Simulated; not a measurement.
# Tl3Br3Ir3Dy, PBE: a self-consistent calculation at fixed positions

Program: an electronic-structure code (development build), plane waves with its own PAW datasets. The cell is a stack of two films. It was generated, and needn't be a real material.

## Input

Lengths are in Å, energies in eV and positions fractional. Keys for the starting density, mixing and convergence are left out.

```yaml
crystal:
  lattice:
    - [3.914946, -0.075485, -0.015102]
    - [0.075485, -3.917457, -0.023428]
    - [-0.06357, 0.098617, 15.560878]
  atoms:
    - { symbol: Tl, position: [0.945599, 0.416931, 0.190125] }
    - { symbol: Tl, position: [0.960144, 0.429161, 0.441963] }
    - { symbol: Tl, position: [0.97894, 0.364662, 0.681426] }
    - { symbol: Br, position: [0.488018, 0.926417, 0.06195] }
    - { symbol: Br, position: [0.468232, 0.914325, 0.315117] }
    - { symbol: Br, position: [0.447964, 0.938025, 0.562632] }
    - { symbol: Ir, position: [0.820548, 0.021736, 0.926786] }
    - { symbol: Ir, position: [0.846525, 0.522315, 0.824316] }
    - { symbol: Ir, position: [0.292428, 0.036556, 0.820778] }
    - { symbol: Dy, position: [0.2784, 0.515387, 0.955531] }
kpoints:
  mp_grid: { grid: [5, 5, 2], shift: [0.0, 0.5, 0.0] }
magnetization:
  spin_polarized: false
scf:
  occupations: { method: fermi_dirac }
  lower_state_search: "off"
hamiltonian:
  pseudopotentials: { kind: paw }
  xc: pbe
basis:
  ecutwfc: 420
```

## Result

- Free energy: -89090.7774 eV per cell, -8909.0777 eV per atom (its zero depends on the PAW datasets)
- Energy extrapolated to zero smearing: -89090.4034 eV per cell
- Valence electrons: 131
- k-points at the start of the run: 26
- Spin: not polarised

Electrons near each atom are the smooth valence density's integral over a sphere (radii in Å: Tl 1.40, Br 1.40, Ir 1.40, Dy 1.40). The spheres may overlap, only waves up to 11 Å⁻¹ are summed, and the values aren't ionic charges.

| Atom | Electrons |
|---|---|
| Tl 1 | 11.15 |
| Tl 2 | 11.15 |
| Tl 3 | 11.46 |
| Br 4 | 6.33 |
| Br 5 | 6.04 |
| Br 6 | 6.03 |
| Ir 7 | 16.42 |
| Ir 8 | 16.40 |
| Ir 9 | 16.13 |
| Dy 10 | 18.48 |

Long-wave Fourier components of the smooth valence density, as its integral over the cell times exp(-iG·r), in electrons:

| h k l | d, Å | Re | Im |
|---|---|---|---|
| 0 0 1 | 15.560 | 33.2 | 31.7 |
| 0 0 2 | 7.780 | 3.01 | 33.7 |
| 0 0 3 | 5.187 | -12.8 | 15.0 |
| 0 1 0 | 3.915 | -12.9 | -10.3 |
| 1 0 0 | 3.913 | 19.4 | -1.68 |
| 0 0 4 | 3.890 | -2.91 | 14.9 |
| 0 1 -1 | 3.808 | -2.32 | 0.94 |
| 1 0 -1 | 3.801 | -5.81 | -10.8 |
| 1 0 1 | 3.788 | -0.06 | 0.96 |
| 0 1 1 | 3.786 | 5.38 | 5.84 |
| 0 1 -2 | 3.514 | 3.36 | 3.39 |
| 1 0 -2 | 3.506 | -9.62 | -7.69 |
| 1 0 2 | 3.485 | -7.43 | -4.01 |
| 0 1 2 | 3.480 | -2.59 | 8.51 |

This state isn't known to be the ground state.
